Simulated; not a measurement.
# Rb2Na2S2, r2SCAN: a self-consistent calculation at fixed positions

Program: an electronic-structure code (development build), plane waves with its own PAW datasets. The cell is strained, with displaced atoms. It was generated, and needn't be a real material.

## Input

Lengths are in Å, energies in eV and positions fractional. Keys for the starting density, mixing and convergence are left out.

```yaml
crystal:
  lattice:
    - [4.673247, 0.1089, -0.077308]
    - [0.1089, 4.81965, -0.021469]
    - [-0.12444, -0.034558, 7.631815]
  atoms:
    - { symbol: Rb, position: [0.050135, 0.564513, 0.628613] }
    - { symbol: Rb, position: [0.499904, 0.956603, 0.368366] }
    - { symbol: Na, position: [0.980721, 0.061145, 0.964254] }
    - { symbol: Na, position: [0.566854, 0.557612, 0.985813] }
    - { symbol: S, position: [0.08164, 0.488092, 0.186021] }
    - { symbol: S, position: [0.475304, 0.078671, 0.795838] }
kpoints:
  mp_grid: { grid: [4, 4, 3], shift: [0.5, 0.0, 0.5] }
magnetization:
  spin_polarized: false
scf:
  occupations: { method: fermi_dirac }
  lower_state_search: "off"
hamiltonian:
  pseudopotentials: { kind: paw }
  xc: r2scan
basis:
  ecutwfc: 500
```

## Result

- Free energy: -11351.9753 eV per cell, -1891.9959 eV per atom (its zero depends on the PAW datasets)
- Energy extrapolated to zero smearing: -11351.9753 eV per cell
- Valence electrons: 48
- k-points at the start of the run: 24
- Spin: not polarised

Electrons near each atom are the smooth valence density's integral over a sphere (radii in Å: Rb 1.40, Na 1.40, S 1.32). The spheres may overlap, only waves up to 11 Å⁻¹ are summed, and the values aren't ionic charges.

| Atom | Electrons |
|---|---|
| Rb 1 | 7.47 |
| Rb 2 | 7.47 |
| Na 3 | 8.37 |
| Na 4 | 8.32 |
| S 5 | 5.27 |
| S 6 | 5.32 |

Long-wave Fourier components of the smooth valence density, as the integral over the cell of the density times exp(-iG·r), in electrons:

| h k l | d, Å | Re | Im |
|---|---|---|---|
| 0 0 1 | 7.628 | 9.80 | 2.67 |
| 0 1 0 | 4.816 | -0.33 | 1.44 |
| 1 0 0 | 4.668 | -0.25 | -0.87 |
| 0 1 -1 | 4.087 | -2.39 | -3.83 |
| 0 1 1 | 4.058 | 0.60 | -2.89 |
| 1 0 -1 | 4.040 | 1.25 | 2.24 |
| 1 0 1 | 3.925 | 0.34 | 5.91 |
| 0 0 2 | 3.814 | 6.98 | 3.73 |
| 1 1 0 | 3.431 | -2.83 | -2.31 |
| 1 -1 0 | 3.278 | -1.28 | 3.59 |
| 1 1 -1 | 3.164 | 16.7 | -9.37 |
| 1 1 1 | 3.095 | 12.6 | -4.55 |
| 1 -1 -1 | 3.031 | 13.2 | 0.55 |
| 1 0 -2 | 3.002 | 3.58 | 14.1 |

This state isn't known to be the ground state.
